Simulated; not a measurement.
# Pb2Bi2Cl2O4, r2SCAN: a self-consistent calculation at fixed positions

Program: an electronic-structure code (development build), plane waves with its own PAW datasets. The cell is a slab in vacuum. It was generated, and needn't be a real material.

## Input

Lengths are in Å, energies in eV and positions fractional. Keys for the starting density, mixing and convergence are left out.

```yaml
crystal:
  lattice:
    - [5.774015, 0.0, 0.0]
    - [-0.056623, -5.843469, 0.0]
    - [0.0, 0.0, 21.67272839]
  atoms:
    - { symbol: Pb, position: [0.761378, 0.386173, 0.39219797] }
    - { symbol: Pb, position: [0.280005, 0.309618, 0.52076658] }
    - { symbol: Bi, position: [0.734001, 0.823123, 0.50630046] }
    - { symbol: Bi, position: [0.20875, 0.812852, 0.40238723] }
    - { symbol: Cl, position: [0.729645, 0.373138, 0.60441951] }
    - { symbol: Cl, position: [0.222809, 0.795635, 0.60780203] }
    - { symbol: O, position: [0.967577, 0.54392, 0.4609846] }
    - { symbol: O, position: [0.516071, 0.06078, 0.45107804] }
    - { symbol: O, position: [0.013868, 0.097688, 0.45992581] }
    - { symbol: O, position: [0.455024, 0.562594, 0.45313954] }
kpoints:
  mp_grid: { grid: [3, 3, 1], shift: [0.5, 0.0, 0.0] }
magnetization:
  spin_polarized: false
scf:
  occupations: { method: cold, width: 0.0925 }
  lower_state_search: "off"
hamiltonian:
  pseudopotentials: { kind: paw }
  xc: r2scan
efield:
  axis: 3
  dipole_correction: true
basis:
  ecutwfc: 500
```

## Result

- Free energy: -53103.3330 eV per cell, -5310.3333 eV per atom (its zero depends on the PAW datasets)
- Energy extrapolated to zero smearing: -53103.3385 eV per cell
- Valence electrons: 96
- k-points at the start of the run: 5
- Spin: not polarised

Electrons near each atom are the smooth valence density's integral over a sphere (radii in Å: Pb 1.40, Bi 1.40, Cl 1.28, O 0.95). The spheres may overlap, only waves up to 11 Å⁻¹ are summed, and the values aren't ionic charges.

| Atom | Electrons |
|---|---|
| Pb 1 | 11.92 |
| Pb 2 | 11.80 |
| Bi 3 | 12.48 |
| Bi 4 | 12.56 |
| Cl 5 | 6.07 |
| Cl 6 | 6.07 |
| O 7 | 5.62 |
| O 8 | 5.57 |
| O 9 | 5.54 |
| O 10 | 5.60 |

Long-wave Fourier components of the smooth valence density, as the integral over the cell of the density times exp(-iG·r), in electrons:

| h k l | d, Å | Re | Im |
|---|---|---|---|
| 0 0 1 | 21.673 | -85.1 | -12.4 |
| 0 0 2 | 10.836 | 57.4 | 20.7 |
| 0 0 3 | 7.224 | -25.6 | -22.8 |
| 0 1 0 | 5.843 | -6.01 | 3.64 |
| 1 0 0 | 5.774 | 0.90 | 0.17 |
| 0 1 1 | 5.642 | 5.57 | -1.99 |
| 0 1 -1 | 5.642 | 3.20 | -3.97 |
| 1 0 1 | 5.579 | 1.08 | -1.80 |
| 1 0 -1 | 5.579 | -1.63 | 1.91 |
| 0 0 4 | 5.418 | 1.72 | 19.3 |
| 0 1 2 | 5.143 | -2.96 | 0.17 |
| 0 1 -2 | 5.143 | 2.09 | 2.41 |
| 1 0 2 | 5.096 | -3.00 | 2.47 |
| 1 0 -2 | 5.096 | 0.54 | -3.37 |

This state isn't known to be the ground state.
